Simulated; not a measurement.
# O4Te2, a composed functional: a self-consistent calculation at fixed positions

Program: an electronic-structure code (development build), plane waves with its own PAW datasets. The cell matches entry 1538151 of the Crystallography Open Database, at 1.038 times its volume per atom.

## Input

Lengths are in Å, energies in eV and positions fractional. Keys for the starting density, mixing and convergence are left out.

```yaml
crystal:
  lattice:
    - [4.85892374, 0.0, 0.0]
    - [0.0, 4.85892374, 0.0]
    - [0.0, 0.0, 3.8251748]
  atoms:
    - { symbol: O, position: [0.327, 0.327, 0.0] }
    - { symbol: O, position: [0.173, 0.827, 0.5] }
    - { symbol: O, position: [0.673, 0.673, 0.0] }
    - { symbol: O, position: [0.827, 0.173, 0.5] }
    - { symbol: Te, position: [0.0, 0.0, 0.0] }
    - { symbol: Te, position: [0.5, 0.5, 0.5] }
kpoints:
  mp_grid: { grid: [4, 4, 5], shift: [0.5, 0.5, 0.0] }
magnetization:
  spin_polarized: false
scf:
  occupations: { method: fermi_dirac }
  lower_state_search: "off"
hamiltonian:
  pseudopotentials: { kind: paw }
  xc:
    exchange: { pbe: { weight: 1.0, kappa: 0.712, mu: 0.2547 } }
    correlation: pbe
basis:
  ecutwfc: 420
```

## Result

- Free energy: -16287.8999 eV per cell, -2714.6500 eV per atom (its zero depends on the PAW datasets)
- Energy extrapolated to zero smearing: -16287.8718 eV per cell
- Valence electrons: 56
- k-points at the start of the run: 9
- Spin: not polarised

Electrons near each atom are the smooth valence density's integral over a sphere (radii in Å: O 0.95, Te 1.40). The spheres may overlap, only waves up to 11 Å⁻¹ are summed, and the values aren't ionic charges.

| Atom | Electrons |
|---|---|
| O 1 | 5.58 |
| O 2 | 5.58 |
| O 3 | 5.58 |
| O 4 | 5.58 |
| Te 5 | 13.81 |
| Te 6 | 13.81 |

Long-wave Fourier components of the smooth valence density, as the integral over the cell of the density times exp(-iG·r), in electrons:

| h k l | d, Å | Re | Im |
|---|---|---|---|
| 1 1 0 | 3.436 | 24.4 | 0.00 |
| 1 -1 0 | 3.436 | 24.4 | 0.00 |
| 0 1 1 | 3.006 | 10.1 | 0.00 |
| 0 1 -1 | 3.006 | 10.1 | 0.00 |
| 1 0 1 | 3.006 | 10.1 | 0.00 |
| 1 0 -1 | 3.006 | 10.1 | 0.00 |
| 1 1 1 | 2.556 | -12.5 | 0.00 |
| 1 1 -1 | 2.556 | -12.5 | 0.00 |
| 1 -1 1 | 2.556 | 12.5 | 0.00 |
| 1 -1 -1 | 2.556 | 12.5 | 0.00 |
| 0 2 0 | 2.429 | 6.74 | 0.00 |
| 2 0 0 | 2.429 | 6.74 | 0.00 |
| 1 2 0 | 2.173 | 9.71 | 0.00 |
| 1 -2 0 | 2.173 | -9.71 | 0.00 |

This state isn't known to be the ground state.
